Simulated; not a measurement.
# ZnS, PBEsol: a self-consistent calculation at fixed positions

Program: an electronic-structure code (development build), plane waves with its own PAW datasets. The cell is a known structure type with other elements put in, then strained and with its atoms displaced. It was generated, and needn't be a real material.

## Input

Lengths are in Å, energies in eV and positions fractional. Keys for the starting density, mixing and convergence are left out.

```yaml
crystal:
  lattice:
    - [-0.001705, 2.73413, 2.819329]
    - [2.743103, -0.030062, 2.847686]
    - [2.68568, 2.705065, 0.02736]
  atoms:
    - { symbol: Zn, position: [0.038142, 0.948643, 0.996206] }
    - { symbol: S, position: [0.303184, 0.196214, 0.286512] }
kpoints:
  mp_grid: { grid: [6, 6, 6], shift: [0.0, 0.5, 0.5] }
magnetization:
  spin_polarized: false
scf:
  occupations: { method: fermi_dirac }
  lower_state_search: "off"
hamiltonian:
  pseudopotentials: { kind: paw }
  xc: pbesol
basis:
  ecutwfc: 420
```

## Result

- Free energy: -4167.2839 eV per cell, -2083.6420 eV per atom (its zero depends on the PAW datasets)
- Energy extrapolated to zero smearing: -4167.2839 eV per cell
- Valence electrons: 18
- k-points at the start of the run: 108
- Spin: not polarised

Electrons near each atom are the smooth valence density's integral over a sphere (radii in Å: Zn 1.40, S 1.32). The spheres may overlap, only waves up to 11 Å⁻¹ are summed, and the values aren't ionic charges.

| Atom | Electrons |
|---|---|
| Zn 1 | 11.34 |
| S 2 | 5.39 |

Long-wave Fourier components of the smooth valence density, as its integral over the cell times exp(-iG·r), in electrons:

| h k l | d, Å | Re | Im |
|---|---|---|---|
| 0 1 0 | 3.227 | 9.24 | -0.04 |
| 1 0 0 | 3.183 | 7.44 | -4.80 |
| 1 1 1 | 3.179 | 9.24 | 3.73 |
| 0 0 1 | 3.137 | 7.93 | -2.56 |
| 1 1 0 | 2.819 | 5.75 | 0.66 |
| 1 0 1 | 2.734 | 5.95 | -0.53 |
| 0 1 1 | 2.714 | 5.33 | 2.47 |
| 1 2 1 | 1.975 | 6.50 | 2.74 |
| 0 1 -1 | 1.963 | 6.62 | 2.22 |
| 2 1 1 | 1.963 | 6.87 | -1.19 |
| 1 -1 0 | 1.948 | 5.84 | -3.76 |
| 1 0 -1 | 1.936 | 6.66 | -1.70 |
| 1 1 2 | 1.906 | 6.65 | 0.56 |
| 1 2 0 | 1.702 | 5.00 | 2.40 |

This state isn't known to be the ground state.
